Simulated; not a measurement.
# ScPt3, PBEsol: a self-consistent calculation at fixed positions

Program: an electronic-structure code (development build), plane waves with its own PAW datasets. The cell matches entry 1523300 of the Crystallography Open Database, at 1.014 times its volume per atom.

## Input

Lengths are in Å, energies in eV and positions fractional. Keys for the starting density, mixing and convergence are left out.

```yaml
crystal:
  lattice:
    - [3.97171031, 0.0, 0.0]
    - [0.0, 3.97171031, 0.0]
    - [0.0, 0.0, 3.97171031]
  atoms:
    - { symbol: Sc, position: [0.0, 0.0, 0.0] }
    - { symbol: Pt, position: [0.0, 0.5, 0.5] }
    - { symbol: Pt, position: [0.5, 0.0, 0.5] }
    - { symbol: Pt, position: [0.5, 0.5, 0.0] }
kpoints:
  mp_grid: { grid: [5, 5, 5], shift: [0.5, 0.5, 0.5] }
magnetization:
  spin_polarized: false
scf:
  occupations: { method: fermi_dirac }
  lower_state_search: "off"
hamiltonian:
  pseudopotentials: { kind: paw }
  xc: pbesol
basis:
  ecutwfc: 420
```

## Result

- Free energy: -39267.1303 eV per cell, -9816.7826 eV per atom (its zero depends on the PAW datasets)
- Energy extrapolated to zero smearing: -39267.0916 eV per cell
- Valence electrons: 65
- k-points at the start of the run: 10
- Spin: not polarised

Electrons near each atom are the smooth valence density's integral over a sphere (radii in Å: Sc 1.40, Pt 1.40). The spheres may overlap, only waves up to 11 Å⁻¹ are summed, and the values aren't ionic charges.

| Atom | Electrons |
|---|---|
| Sc 1 | 9.86 |
| Pt 2 | 17.09 |
| Pt 3 | 17.09 |
| Pt 4 | 17.09 |

Long-wave Fourier components of the smooth valence density, as its integral over the cell times exp(-iG·r), in electrons:

| h k l | d, Å | Re | Im |
|---|---|---|---|
| 0 0 1 | 3.972 | -5.57 | 0.00 |
| 0 1 0 | 3.972 | -5.57 | 0.00 |
| 1 0 0 | 3.972 | -5.57 | 0.00 |
| 0 1 1 | 2.808 | -4.21 | 0.00 |
| 0 1 -1 | 2.808 | -4.21 | 0.00 |
| 1 0 1 | 2.808 | -4.21 | 0.00 |
| 1 0 -1 | 2.808 | -4.21 | 0.00 |
| 1 1 0 | 2.808 | -4.21 | 0.00 |
| 1 -1 0 | 2.808 | -4.21 | 0.00 |
| 1 1 1 | 2.293 | 28.4 | 0.00 |
| 1 1 -1 | 2.293 | 28.4 | 0.00 |
| 1 -1 1 | 2.293 | 28.4 | 0.00 |
| 1 -1 -1 | 2.293 | 28.4 | 0.00 |
| 0 0 2 | 1.986 | 22.8 | 0.00 |

This state isn't known to be the ground state.
